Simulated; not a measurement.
# Sr2F2Be2Te4, PBE: a self-consistent calculation at fixed positions

Program: an electronic-structure code (development build), plane waves with its own PAW datasets. The cell is a known structure type with other elements put in, at an estimated volume. It was generated, and needn't be a real material.

## Input

Lengths are in Å, energies in eV and positions fractional. Keys for the starting density, mixing and convergence are left out.

```yaml
crystal:
  lattice:
    - [4.041877, 0.0, 0.0]
    - [0.0, 4.041877, 0.0]
    - [0.0, 0.0, 13.688279]
  atoms:
    - { symbol: Sr, position: [0.25, 0.25, 0.1025] }
    - { symbol: Sr, position: [0.75, 0.75, 0.8975] }
    - { symbol: F, position: [0.75, 0.25, 0.0] }
    - { symbol: F, position: [0.25, 0.75, 0.0] }
    - { symbol: Be, position: [0.25, 0.25, 0.6286] }
    - { symbol: Be, position: [0.75, 0.75, 0.3714] }
    - { symbol: Te, position: [0.25, 0.25, 0.379] }
    - { symbol: Te, position: [0.75, 0.75, 0.621] }
    - { symbol: Te, position: [0.25, 0.25, 0.811] }
    - { symbol: Te, position: [0.75, 0.75, 0.189] }
kpoints:
  mp_grid: { grid: [5, 5, 2], shift: [0.5, 0.5, 0.0] }
magnetization:
  spin_polarized: false
scf:
  occupations: { method: cold, width: 0.0566 }
  lower_state_search: "off"
hamiltonian:
  pseudopotentials: { kind: paw }
  xc: pbe
basis:
  ecutwfc: 420
```

## Result

- Free energy: -36816.6227 eV per cell, -3681.6623 eV per atom (its zero depends on the PAW datasets)
- Energy extrapolated to zero smearing: -36816.6208 eV per cell
- Valence electrons: 102
- k-points at the start of the run: 12
- Spin: not polarised

Electrons near each atom are the smooth valence density's integral over a sphere (radii in Å: Sr 1.40, F 0.96, Be 1.31, Te 1.40). The spheres may overlap, only waves up to 11 Å⁻¹ are summed, and the values aren't ionic charges.

| Atom | Electrons |
|---|---|
| Sr 1 | 8.19 |
| Sr 2 | 8.19 |
| F 3 | 6.73 |
| F 4 | 6.73 |
| Be 5 | 1.35 |
| Be 6 | 1.35 |
| Te 7 | 13.97 |
| Te 8 | 13.97 |
| Te 9 | 14.26 |
| Te 10 | 14.26 |

Long-wave Fourier components of the smooth valence density, as its integral over the cell times exp(-iG·r), in electrons:

| h k l | d, Å | Re | Im |
|---|---|---|---|
| 0 0 1 | 13.688 | 15.6 | 0.00 |
| 0 0 2 | 6.844 | -1.20 | 0.00 |
| 0 0 3 | 4.563 | 2.80 | 0.00 |
| 0 1 1 | 3.876 | -0.47 | 0.00 |
| 0 1 -1 | 3.876 | 0.47 | 0.00 |
| 1 0 1 | 3.876 | -0.47 | 0.00 |
| 1 0 -1 | 3.876 | 0.47 | 0.00 |
| 0 1 2 | 3.480 | 24.0 | 0.00 |
| 0 1 -2 | 3.480 | -24.0 | 0.00 |
| 1 0 2 | 3.480 | 24.0 | 0.00 |
| 1 0 -2 | 3.480 | -24.0 | 0.00 |
| 0 0 4 | 3.422 | -18.5 | 0.00 |
| 0 1 3 | 3.026 | -30.5 | 0.00 |
| 0 1 -3 | 3.026 | 30.5 | 0.00 |

This state isn't known to be the ground state.
